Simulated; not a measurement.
# LuTi, PBE: a self-consistent calculation at fixed positions

Program: an electronic-structure code (development build), plane waves with its own PAW datasets. The system is an isolated atom, molecule or cluster in a periodic box.

## Input

Lengths are in Å, energies in eV and positions fractional. Keys for the starting density, mixing and convergence are left out.

```yaml
crystal:
  lattice:
    - [11.962195, 0.0, 0.0]
    - [0.0, 10.881564, 0.0]
    - [0.0, 0.0, 14.098091]
  atoms:
    - { symbol: Lu, position: [0.554999785, 0.502153675, 0.626888264], spin: 1.0 }
    - { symbol: Ti, position: [0.445000215, 0.497846325, 0.373111736], spin: -2.0 }
kpoints:
  mp_grid: { grid: [1, 1, 1], shift: [0.0, 0.0, 0.0] }
magnetization:
  spin_polarized: true
scf:
  occupations: { method: gaussian, width: 0.013 }
hamiltonian:
  pseudopotentials: { kind: paw }
  xc: pbe
basis:
  ecutwfc: 420
```

## Result

- Free energy: -17223.7424 eV per cell, -8611.8712 eV per atom (its zero depends on the PAW datasets)
- Energy extrapolated to zero smearing: -17223.7424 eV per cell
- Valence electrons: 37
- k-points at the start of the run: 1
- Spin: collinear
- Total spin moment of the cell: about -3.0 μB

Electrons near each atom are the smooth valence density's integral over a sphere (radii in Å: Lu 1.40, Ti 1.40). The spheres may overlap, only waves up to 11 Å⁻¹ are summed, and the values aren't ionic charges. The spin moments are the program's own, from other spheres that don't overlap.

| Atom | Electrons | Spin moment, μB |
|---|---|---|
| Lu 1 | 22.57 | -0.11 |
| Ti 2 | 10.47 | -2.38 |

Long-wave Fourier components of the smooth valence density, as its integral over the cell times exp(-iG·r), in electrons:

| h k l | d, Å | Re | Im |
|---|---|---|---|
| 0 0 1 | 14.098 | -25.2 | 8.96 |
| 1 0 0 | 11.962 | -33.5 | 4.22 |
| 0 1 0 | 10.882 | -35.4 | 0.17 |
| 1 0 1 | 9.121 | 14.6 | -11.2 |
| 1 0 -1 | 9.121 | 31.3 | 5.36 |
| 0 1 1 | 8.614 | 23.8 | -8.86 |
| 0 1 -1 | 8.614 | 24.5 | 8.63 |
| 1 1 0 | 8.049 | 32.0 | -4.27 |
| 1 -1 0 | 8.049 | 32.3 | -3.96 |
| 0 0 2 | 7.049 | -0.57 | -12.0 |
| 1 1 1 | 6.990 | -13.6 | 11.0 |
| 1 1 -1 | 6.990 | -30.3 | -5.09 |
| 1 -1 1 | 6.990 | -14.4 | 10.8 |
| 1 -1 -1 | 6.990 | -29.9 | -5.38 |

This state isn't known to be the ground state.
